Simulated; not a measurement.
# RhZr, PBE: a self-consistent calculation at fixed positions

Program: an electronic-structure code (development build), plane waves with its own PAW datasets. The cell is a known structure type with other elements put in, then strained and with its atoms displaced. It was generated, and needn't be a real material.

## Input

Lengths are in Å, energies in eV and positions fractional. Keys for the starting density, mixing and convergence are left out.

```yaml
crystal:
  lattice:
    - [3.291218, 0.007698, -0.006067]
    - [0.007698, 3.275976, 0.025343]
    - [-0.006067, 0.025343, 3.335421]
  atoms:
    - { symbol: Rh, position: [0.004119, 0.006384, 0.024292] }
    - { symbol: Zr, position: [0.491436, 0.49088, 0.485381] }
kpoints:
  mp_grid: { grid: [6, 6, 5], shift: [0.5, 0.5, 0.0] }
magnetization:
  spin_polarized: false
scf:
  occupations: { method: fermi_dirac }
  lower_state_search: "off"
hamiltonian:
  pseudopotentials: { kind: paw }
  xc: pbe
basis:
  ecutwfc: 420
```

## Result

- Free energy: -10588.1991 eV per cell, -5294.0995 eV per atom (its zero depends on the PAW datasets)
- Energy extrapolated to zero smearing: -10588.1494 eV per cell
- Valence electrons: 29
- k-points at the start of the run: 90
- Spin: not polarised

Electrons near each atom are the smooth valence density's integral over a sphere (radii in Å: Rh 1.40, Zr 1.40). The spheres may overlap, only waves up to 11 Å⁻¹ are summed, and the values aren't ionic charges.

| Atom | Electrons |
|---|---|
| Rh 1 | 16.34 |
| Zr 2 | 10.09 |

Long-wave Fourier components of the smooth valence density, as its integral over the cell times exp(-iG·r), in electrons:

| h k l | d, Å | Re | Im |
|---|---|---|---|
| 0 0 1 | 3.335 | 4.92 | -2.41 |
| 1 0 0 | 3.291 | 5.02 | -0.66 |
| 0 1 0 | 3.276 | 5.01 | -0.84 |
| 0 1 1 | 2.355 | 12.3 | -0.98 |
| 1 0 -1 | 2.347 | 12.4 | 0.89 |
| 1 0 1 | 2.338 | 12.2 | -0.87 |
| 1 1 0 | 2.327 | 12.3 | -0.09 |
| 0 1 -1 | 2.319 | 12.2 | 0.78 |
| 1 -1 0 | 2.316 | 12.2 | 0.10 |
| 1 1 1 | 1.916 | 3.15 | -1.91 |
| 1 -1 -1 | 1.915 | 3.16 | 1.29 |
| 1 1 -1 | 1.901 | 3.18 | 0.47 |
| 1 -1 1 | 1.891 | 3.14 | -1.07 |
| 0 0 2 | 1.668 | 6.55 | -1.08 |

This state isn't known to be the ground state.
